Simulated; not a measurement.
# Cl8Tl2RhHg2, r2SCAN: a self-consistent calculation at fixed positions

Program: an electronic-structure code (development build), plane waves with its own PAW datasets. The cell is a known structure type with other elements put in, then strained and with its atoms displaced. It was generated, and needn't be a real material.

## Input

Lengths are in Å, energies in eV and positions fractional. Keys for the starting density, mixing and convergence are left out.

```yaml
crystal:
  lattice:
    - [5.669775, 3.278758, -0.117624]
    - [5.748046, -3.410894, -0.120193]
    - [3.436074, -0.041049, -9.477518]
  atoms:
    - { symbol: Cl, position: [0.929897, 0.887775, 0.705377] }
    - { symbol: Cl, position: [0.068749, 0.06716, 0.310754] }
    - { symbol: Tl, position: [0.409452, 0.422071, 0.82982] }
    - { symbol: Tl, position: [0.629998, 0.573082, 0.152829] }
    - { symbol: Rh, position: [0.025075, 0.996035, 0.001577] }
    - { symbol: Cl, position: [0.334591, 0.352262, 0.482642] }
    - { symbol: Cl, position: [0.633492, 0.647858, 0.505131] }
    - { symbol: Hg, position: [0.117241, 0.131442, 0.594261] }
    - { symbol: Hg, position: [0.867244, 0.851517, 0.391893] }
    - { symbol: Cl, position: [0.876468, 0.367669, 0.866723] }
    - { symbol: Cl, position: [0.63292, 0.094153, 0.114489] }
    - { symbol: Cl, position: [0.105268, 0.605155, 0.132178] }
    - { symbol: Cl, position: [0.397022, 0.90256, 0.874465] }
kpoints:
  mp_grid: { grid: [3, 3, 2], shift: [0.5, 0.0, 0.5] }
magnetization:
  spin_polarized: false
scf:
  occupations: { method: gaussian, width: 0.0764 }
  lower_state_search: "off"
hamiltonian:
  pseudopotentials: { kind: paw }
  xc: r2scan
basis:
  ecutwfc: 500
```

## Result

- Free energy: -65666.7948 eV per cell, -5051.2919 eV per atom (its zero depends on the PAW datasets)
- Energy extrapolated to zero smearing: -65666.7630 eV per cell
- Valence electrons: 139
- k-points at the start of the run: 9
- Spin: not polarised

Electrons near each atom are the smooth valence density's integral over a sphere (radii in Å: Cl 1.28, Tl 1.40, Rh 1.40, Hg 1.40). The spheres may overlap, only waves up to 11 Å⁻¹ are summed, and the values aren't ionic charges.

| Atom | Electrons |
|---|---|
| Cl 1 | 6.21 |
| Cl 2 | 6.28 |
| Tl 3 | 11.10 |
| Tl 4 | 11.10 |
| Rh 5 | 16.25 |
| Cl 6 | 6.20 |
| Cl 7 | 6.21 |
| Hg 8 | 18.53 |
| Hg 9 | 18.61 |
| Cl 10 | 6.26 |
| Cl 11 | 6.25 |
| Cl 12 | 6.22 |
| Cl 13 | 6.27 |

Long-wave Fourier components of the smooth valence density, as its integral over the cell times exp(-iG·r), in electrons:

| h k l | d, Å | Re | Im |
|---|---|---|---|
| 0 0 1 | 9.404 | -0.51 | -0.71 |
| 0 1 0 | 5.720 | 21.7 | 2.01 |
| 1 0 0 | 5.610 | 26.4 | 1.51 |
| 1 1 1 | 5.575 | 31.3 | 2.23 |
| 0 1 1 | 5.370 | 10.8 | -0.51 |
| 1 1 0 | 5.326 | 18.1 | -2.42 |
| 1 0 1 | 5.278 | 9.46 | -1.76 |
| 0 0 2 | 4.702 | 16.5 | 1.27 |
| 0 1 -1 | 4.515 | -24.4 | -0.14 |
| 1 0 -1 | 4.460 | -27.7 | 3.32 |
| 1 1 2 | 4.397 | -18.9 | -7.15 |
| 1 1 -1 | 4.050 | 6.96 | -4.18 |
| 0 1 2 | 4.036 | 5.14 | -0.68 |
| 1 0 2 | 3.996 | 5.20 | -5.34 |

This state isn't known to be the ground state.
